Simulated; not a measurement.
# KAg2PS4, a composed functional: a self-consistent calculation at fixed positions

Program: an electronic-structure code (development build), plane waves with its own PAW datasets. The cell is strained, with displaced atoms. It was generated, and needn't be a real material. It carries a charge of +1 e.

## Input

Lengths are in Å, energies in eV and positions fractional. Keys for the starting density, mixing and convergence are left out.

```yaml
crystal:
  lattice:
    - [-3.296674, 3.322485, 4.029938]
    - [3.345227, -3.307793, 4.05749]
    - [3.405263, 3.416382, -4.017984]
  atoms:
    - { symbol: K, position: [0.49753, 0.505109, 0.00699] }
    - { symbol: Ag, position: [0.737514, 0.257706, 0.501798] }
    - { symbol: Ag, position: [0.244077, 0.75439, 0.490928] }
    - { symbol: P, position: [0.996386, 0.014967, 0.994432] }
    - { symbol: S, position: [0.310206, 0.308481, 0.357011] }
    - { symbol: S, position: [0.696142, 0.047868, 0.019185] }
    - { symbol: S, position: [0.95031, 0.937474, 0.600459] }
    - { symbol: S, position: [0.030289, 0.676312, 0.98714] }
kpoints:
  mp_grid: { grid: [4, 4, 4], shift: [0.0, 0.0, 0.0] }
magnetization:
  spin_polarized: false
scf:
  occupations: { method: fermi_dirac }
  lower_state_search: "off"
hamiltonian:
  pseudopotentials: { kind: paw }
  xc: { exchange: { b88: 0.17, rpbe: 0.83 }, correlation: pbe }
total_charge: 1
basis:
  ecutwfc: 420
```

## Result

- Free energy: -21133.6020 eV per cell, -2641.7003 eV per atom (its zero depends on the PAW datasets)
- Energy extrapolated to zero smearing: -21133.5480 eV per cell
- Valence electrons: 75
- k-points at the start of the run: 36
- Spin: not polarised

Electrons near each atom are the smooth valence density's integral over a sphere (radii in Å: K 1.40, Ag 1.40, P 1.39, S 1.32). The spheres may overlap, only waves up to 11 Å⁻¹ are summed, and the values aren't ionic charges.

| Atom | Electrons |
|---|---|
| K 1 | 7.82 |
| Ag 2 | 17.89 |
| Ag 3 | 17.87 |
| P 4 | 5.41 |
| S 5 | 5.42 |
| S 6 | 5.47 |
| S 7 | 5.28 |
| S 8 | 5.32 |

Long-wave Fourier components of the smooth valence density, as the integral over the cell of the density times exp(-iG·r), in electrons:

| h k l | d, Å | Re | Im |
|---|---|---|---|
| 0 1 0 | 5.211 | 0.81 | 0.16 |
| 1 0 0 | 5.184 | 1.24 | 0.54 |
| 0 1 -1 | 5.167 | 0.21 | 0.43 |
| 1 0 -1 | 5.151 | 2.09 | 0.11 |
| 0 0 1 | 4.846 | -19.4 | -1.94 |
| 1 -1 0 | 4.692 | -18.2 | -2.70 |
| 1 1 -1 | 4.043 | -23.3 | 0.05 |
| 1 -1 -1 | 3.374 | 25.9 | 3.47 |
| 1 -1 1 | 3.368 | 27.1 | 3.24 |
| 1 1 0 | 3.121 | 32.1 | 9.40 |
| 1 1 -2 | 3.088 | 32.7 | 8.90 |
| 0 2 -1 | 3.072 | 32.3 | -11.6 |
| 2 0 -1 | 3.054 | 31.5 | -5.46 |
| 0 1 1 | 2.870 | -4.91 | 4.12 |

This state isn't known to be the ground state.
